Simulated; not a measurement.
# Dy2N2, r2SCAN: a self-consistent calculation at fixed positions

Program: an electronic-structure code (development build), plane waves with its own PAW datasets. The cell is a known structure type with other elements put in, at an estimated volume. It was generated, and needn't be a real material.

## Input

Lengths are in Å, energies in eV and positions fractional. Keys for the starting density, mixing and convergence are left out.

```yaml
crystal:
  lattice:
    - [4.8171374, 2.4085687, 2.4085687]
    - [2.4085687, 4.8171374, 2.4085687]
    - [2.4085687, 2.4085687, 4.8171374]
  atoms:
    - { symbol: Dy, position: [0.0, 0.0, 0.0], spin: 5.0 }
    - { symbol: Dy, position: [0.5, 0.5, 0.5], spin: -5.0 }
    - { symbol: "N", position: [0.25, 0.25, 0.25] }
    - { symbol: "N", position: [0.75, 0.75, 0.75] }
kpoints:
  mp_grid: { grid: [6, 6, 6], shift: [0.0, 0.0, 0.0] }
magnetization:
  spin_polarized: true
scf:
  occupations: { method: gaussian, width: 0.0812 }
hamiltonian:
  pseudopotentials: { kind: paw }
  xc: r2scan
basis:
  ecutwfc: 500
```

## Result

- Free energy: -22013.4083 eV per cell, -5503.3521 eV per atom (its zero depends on the PAW datasets)
- Energy extrapolated to zero smearing: -22013.4077 eV per cell
- Valence electrons: 50
- k-points at the start of the run: 32
- Spin: collinear
- Total spin moment of the cell: about 0.0 μB

Electrons near each atom are the smooth valence density's integral over a sphere (radii in Å: Dy 1.40, N 1.02). The spheres may overlap, only waves up to 11 Å⁻¹ are summed, and the values aren't ionic charges. The spin moments are the program's own, from other spheres that don't overlap.

| Atom | Electrons | Spin moment, μB |
|---|---|---|
| Dy 1 | 17.96 | 4.94 |
| Dy 2 | 17.96 | -4.94 |
| N 3 | 4.92 | 0.00 |
| N 4 | 4.92 | 0.00 |

Long-wave Fourier components of the smooth valence density, as its integral over the cell times exp(-iG·r), in electrons:

| h k l | d, Å | Re | Im |
|---|---|---|---|
| 0 1 1 | 2.781 | 17.1 | 0.00 |
| 1 0 1 | 2.781 | 17.1 | 0.00 |
| 1 1 0 | 2.781 | 17.1 | 0.00 |
| 2 2 2 | 2.781 | 17.1 | 0.00 |
| 1 2 1 | 2.409 | 26.6 | 0.00 |
| 1 1 2 | 2.409 | 26.6 | 0.00 |
| 2 1 1 | 2.409 | 26.6 | 0.00 |
| 0 1 -1 | 1.703 | 16.3 | 0.00 |
| 1 -1 0 | 1.703 | 16.3 | 0.00 |
| 1 0 -1 | 1.703 | 16.3 | 0.00 |
| 2 3 3 | 1.703 | 16.4 | 0.00 |
| 3 3 2 | 1.703 | 16.4 | 0.00 |
| 3 2 3 | 1.703 | 16.4 | 0.00 |
| 0 2 0 | 1.452 | 8.39 | 0.00 |

This state isn't known to be the ground state. An open f shell has many self-consistent states, and a run often ends in a higher one.
